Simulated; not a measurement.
# Bi2Fe2O6, r2SCAN +U: a self-consistent calculation at fixed positions

Program: an electronic-structure code (development build), plane waves with its own PAW datasets. The cell matches entry 2102912 of the Crystallography Open Database, at 1.026 times its volume per atom.

## Input

Lengths are in Å, energies in eV and positions fractional. Keys for the starting density, mixing and convergence are left out.

```yaml
crystal:
  lattice:
    - [2.82005594, 1.62815785, 4.67895059]
    - [-2.82005594, 1.62815785, 4.67895059]
    - [0.0, -3.25631571, 4.67895059]
  atoms:
    - { symbol: Bi, position: [0.0, 0.0, 0.0], spin: 0.0 }
    - { symbol: Bi, position: [0.5, 0.5, 0.5], spin: 0.0 }
    - { symbol: Fe, position: [0.22083, 0.22083, 0.22083], spin: 4.0 }
    - { symbol: Fe, position: [0.72083, 0.72083, 0.72083], spin: -4.0 }
    - { symbol: O, position: [0.40086, 0.52216, 0.93496], spin: 0.0 }
    - { symbol: O, position: [0.93496, 0.40086, 0.52216], spin: 0.0 }
    - { symbol: O, position: [0.52216, 0.93496, 0.40086], spin: 0.0 }
    - { symbol: O, position: [0.43496, 0.02216, 0.90086], spin: 0.0 }
    - { symbol: O, position: [0.02216, 0.90086, 0.43496], spin: 0.0 }
    - { symbol: O, position: [0.90086, 0.43496, 0.02216], spin: 0.0 }
kpoints:
  mp_grid: { grid: [4, 4, 4], shift: [0.5, 0.5, 0.5] }
magnetization:
  spin_polarized: true
scf:
  occupations: { method: methfessel_paxton, width: 0.0723 }
hamiltonian:
  pseudopotentials: { kind: paw }
  xc: r2scan
  hubbard:
    projectors: all-electron-ortho-atomic
    sites: [{ species: Fe, l: d, u_eff: 1.62 }]
basis:
  ecutwfc: 500
```

## Result

- Free energy: -37203.2451 eV per cell, -3720.3245 eV per atom (its zero depends on the PAW datasets)
- Energy extrapolated to zero smearing: -37203.2451 eV per cell
- Valence electrons: 98
- k-points at the start of the run: 12
- Spin: collinear
- Total spin moment of the cell: about 0.0 μB

Electrons near each atom are the smooth valence density's integral over a sphere (radii in Å: Bi 1.40, Fe 1.40, O 0.95). The spheres may overlap, only waves up to 11 Å⁻¹ are summed, and the values aren't ionic charges. The spin moments are the program's own, from other spheres that don't overlap.

| Atom | Electrons | Spin moment, μB |
|---|---|---|
| Bi 1 | 12.58 | 0.00 |
| Bi 2 | 12.58 | 0.00 |
| Fe 3 | 15.65 | 3.87 |
| Fe 4 | 15.65 | -3.87 |
| O 5 | 5.70 | 0.06 |
| O 6 | 5.70 | 0.06 |
| O 7 | 5.70 | 0.06 |
| O 8 | 5.70 | -0.06 |
| O 9 | 5.70 | -0.06 |
| O 10 | 5.70 | -0.06 |

Long-wave Fourier components of the smooth valence density, as its integral over the cell times exp(-iG·r), in electrons:

| h k l | d, Å | Re | Im |
|---|---|---|---|
| 0 1 1 | 4.009 | -9.95 | -15.9 |
| 1 0 1 | 4.009 | -9.95 | -15.9 |
| 1 1 0 | 4.009 | -9.95 | -15.9 |
| 1 1 2 | 2.850 | 26.4 | 8.36 |
| 1 2 1 | 2.850 | 26.4 | 8.36 |
| 2 1 1 | 2.850 | 26.4 | 8.36 |
| 1 -1 0 | 2.820 | 26.5 | 0.00 |
| 0 1 -1 | 2.820 | 26.5 | 0.00 |
| 1 0 -1 | 2.820 | 26.5 | 0.00 |
| 0 2 1 | 2.415 | 8.48 | -6.77 |
| 2 0 1 | 2.415 | -8.48 | 6.77 |
| 0 1 2 | 2.415 | -8.48 | 6.77 |
| 1 0 2 | 2.415 | 8.48 | -6.77 |
| 1 2 0 | 2.415 | -8.48 | 6.77 |

This state isn't known to be the ground state.
